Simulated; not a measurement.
# Ti3CsPb, r2SCAN: a self-consistent calculation at fixed positions

Program: an electronic-structure code (development build), plane waves with its own PAW datasets. The cell is a known structure type with other elements put in, at an estimated volume. It was generated, and needn't be a real material.

## Input

Lengths are in Å, energies in eV and positions fractional. Keys for the starting density, mixing and convergence are left out.

```yaml
crystal:
  lattice:
    - [5.203855, 0.0, 0.0]
    - [0.0, 5.203855, 0.0]
    - [0.0, 0.0, 5.203855]
  atoms:
    - { symbol: Ti, position: [0.0, 0.5, 0.5] }
    - { symbol: Ti, position: [0.5, 0.0, 0.5] }
    - { symbol: Ti, position: [0.5, 0.5, 0.0] }
    - { symbol: Cs, position: [0.0, 0.0, 0.0] }
    - { symbol: Pb, position: [0.5, 0.5, 0.5] }
kpoints:
  mp_grid: { grid: [4, 4, 4], shift: [0.5, 0.5, 0.5] }
magnetization:
  spin_polarized: false
scf:
  occupations: { method: methfessel_paxton, width: 0.011 }
  lower_state_search: "off"
hamiltonian:
  pseudopotentials: { kind: paw }
  xc: r2scan
basis:
  ecutwfc: 500
```

## Result

- Free energy: -25112.4595 eV per cell, -5022.4919 eV per atom (its zero depends on the PAW datasets)
- Energy extrapolated to zero smearing: -25112.4592 eV per cell
- Valence electrons: 59
- k-points at the start of the run: 4
- Spin: not polarised

Electrons near each atom are the smooth valence density's integral over a sphere (radii in Å: Ti 1.40, Cs 1.40, Pb 1.40). The spheres may overlap, only waves up to 11 Å⁻¹ are summed, and the values aren't ionic charges.

| Atom | Electrons |
|---|---|
| Ti 1 | 10.67 |
| Ti 2 | 10.67 |
| Ti 3 | 10.67 |
| Cs 4 | 6.72 |
| Pb 5 | 12.68 |

Long-wave Fourier components of the smooth valence density, as its integral over the cell times exp(-iG·r), in electrons:

| h k l | d, Å | Re | Im |
|---|---|---|---|
| 0 0 1 | 5.204 | -15.0 | 0.00 |
| 0 1 0 | 5.204 | -15.0 | 0.00 |
| 1 0 0 | 5.204 | -15.0 | 0.00 |
| 0 1 1 | 3.680 | 4.94 | 0.00 |
| 0 1 -1 | 3.680 | 4.94 | 0.00 |
| 1 0 1 | 3.680 | 4.94 | 0.00 |
| 1 0 -1 | 3.680 | 4.94 | 0.00 |
| 1 1 0 | 3.680 | 4.94 | 0.00 |
| 1 -1 0 | 3.680 | 4.94 | 0.00 |
| 1 1 1 | 3.004 | 17.0 | 0.00 |
| 1 1 -1 | 3.004 | 17.0 | 0.00 |
| 1 -1 1 | 3.004 | 17.0 | 0.00 |
| 1 -1 -1 | 3.004 | 17.0 | 0.00 |
| 0 0 2 | 2.602 | 27.8 | 0.00 |

This state isn't known to be the ground state.
